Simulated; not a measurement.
# GaTiCo2, a composed functional: a self-consistent calculation at fixed positions

Program: an electronic-structure code (development build), plane waves with its own PAW datasets. The cell is a known structure type with other elements put in, at an estimated volume. It was generated, and needn't be a real material.

## Input

Lengths are in Å, energies in eV and positions fractional. Keys for the starting density, mixing and convergence are left out.

```yaml
crystal:
  lattice:
    - [0.0, 2.900473, 2.900473]
    - [2.900473, 0.0, 2.900473]
    - [2.900473, 2.900473, 0.0]
  atoms:
    - { symbol: Ga, position: [0.0, 0.0, 0.0] }
    - { symbol: Ti, position: [0.5, 0.5, 0.5] }
    - { symbol: Co, position: [0.25, 0.25, 0.25] }
    - { symbol: Co, position: [0.75, 0.75, 0.75] }
kpoints:
  mp_grid: { grid: [5, 5, 5], shift: [0.0, 0.0, 0.0] }
magnetization:
  spin_polarized: false
scf:
  occupations: { method: fermi_dirac }
  lower_state_search: "off"
hamiltonian:
  pseudopotentials: { kind: paw }
  xc: { exchange: { slater: 0.61, pbe: 0.39 }, correlation: pbesol }
basis:
  ecutwfc: 420
```

## Result

- Free energy: -16332.3477 eV per cell, -4083.0869 eV per atom (its zero depends on the PAW datasets)
- Energy extrapolated to zero smearing: -16332.2857 eV per cell
- Valence electrons: 59
- k-points at the start of the run: 10
- Spin: not polarised

Electrons near each atom are the smooth valence density's integral over a sphere (radii in Å: Ga 1.40, Ti 1.40, Co 1.39). The spheres may overlap, only waves up to 11 Å⁻¹ are summed, and the values aren't ionic charges.

| Atom | Electrons |
|---|---|
| Ga 1 | 12.47 |
| Ti 2 | 11.18 |
| Co 3 | 16.89 |
| Co 4 | 16.89 |

Long-wave Fourier components of the smooth valence density, as its integral over the cell times exp(-iG·r), in electrons:

| h k l | d, Å | Re | Im |
|---|---|---|---|
| 0 0 1 | 3.349 | 1.71 | 0.00 |
| 0 1 0 | 3.349 | 1.71 | 0.00 |
| 1 0 0 | 3.349 | 1.71 | 0.00 |
| 1 1 1 | 3.349 | 1.71 | 0.00 |
| 0 1 1 | 2.901 | -8.78 | 0.00 |
| 1 0 1 | 2.901 | -8.78 | 0.00 |
| 1 1 0 | 2.901 | -8.78 | 0.00 |
| 0 1 -1 | 2.051 | 31.4 | 0.00 |
| 1 0 -1 | 2.051 | 31.4 | 0.00 |
| 1 1 2 | 2.051 | 31.4 | 0.00 |
| 1 2 1 | 2.051 | 31.4 | 0.00 |
| 1 -1 0 | 2.051 | 31.4 | 0.00 |
| 2 1 1 | 2.051 | 31.4 | 0.00 |
| 0 1 2 | 1.749 | 2.25 | 0.00 |

This state isn't known to be the ground state.
